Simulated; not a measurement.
# Lu2, r2SCAN: a self-consistent calculation at fixed positions

Program: an electronic-structure code (development build), plane waves with its own PAW datasets. The cell is a known structure type with other elements put in, at an estimated volume. It was generated, and needn't be a real material.

## Input

Lengths are in Å, energies in eV and positions fractional. Keys for the starting density, mixing and convergence are left out.

```yaml
crystal:
  lattice:
    - [1.736795, 3.008215, 0.0]
    - [-1.736795, 3.008215, 0.0]
    - [0.0, 0.0, 5.452992]
  atoms:
    - { symbol: Lu, position: [0.33333, 0.33334, 0.25] }
    - { symbol: Lu, position: [0.66666, 0.66667, 0.75] }
kpoints:
  mp_grid: { grid: [6, 6, 4], shift: [0.0, 0.0, 0.5] }
magnetization:
  spin_polarized: false
scf:
  occupations: { method: fermi_dirac, width: 0.0611 }
  lower_state_search: "off"
hamiltonian:
  pseudopotentials: { kind: paw }
  xc: r2scan
basis:
  ecutwfc: 500
```

## Result

- Free energy: -29487.4129 eV per cell, -14743.7064 eV per atom (its zero depends on the PAW datasets)
- Energy extrapolated to zero smearing: -29487.3925 eV per cell
- Valence electrons: 50
- k-points at the start of the run: 14
- Spin: not polarised

Electrons near each atom are the smooth valence density's integral over a sphere (radii in Å: Lu 1.40). The spheres may overlap, only waves up to 11 Å⁻¹ are summed, and the values aren't ionic charges.

| Atom | Electrons |
|---|---|
| Lu 1 | 22.83 |
| Lu 2 | 22.83 |

Long-wave Fourier components of the smooth valence density, as its integral over the cell times exp(-iG·r), in electrons:

| h k l | d, Å | Re | Im |
|---|---|---|---|
| 1 1 0 | 3.008 | -17.1 | 0.00 |
| 0 1 0 | 3.008 | -17.1 | 0.00 |
| 1 0 0 | 3.008 | -17.1 | 0.00 |
| 0 0 2 | 2.727 | -32.3 | 0.00 |
| 0 1 1 | 2.634 | -27.3 | 0.00 |
| 0 1 -1 | 2.634 | 27.3 | 0.00 |
| 1 0 1 | 2.634 | -27.3 | 0.00 |
| 1 0 -1 | 2.634 | 27.3 | 0.00 |
| 1 1 1 | 2.634 | 27.3 | 0.00 |
| 1 1 -1 | 2.634 | -27.3 | 0.00 |
| 0 1 2 | 2.020 | 12.8 | 0.00 |
| 0 1 -2 | 2.020 | 12.8 | 0.00 |
| 1 0 2 | 2.020 | 12.8 | 0.00 |
| 1 0 -2 | 2.020 | 12.8 | 0.00 |

This state isn't known to be the ground state.
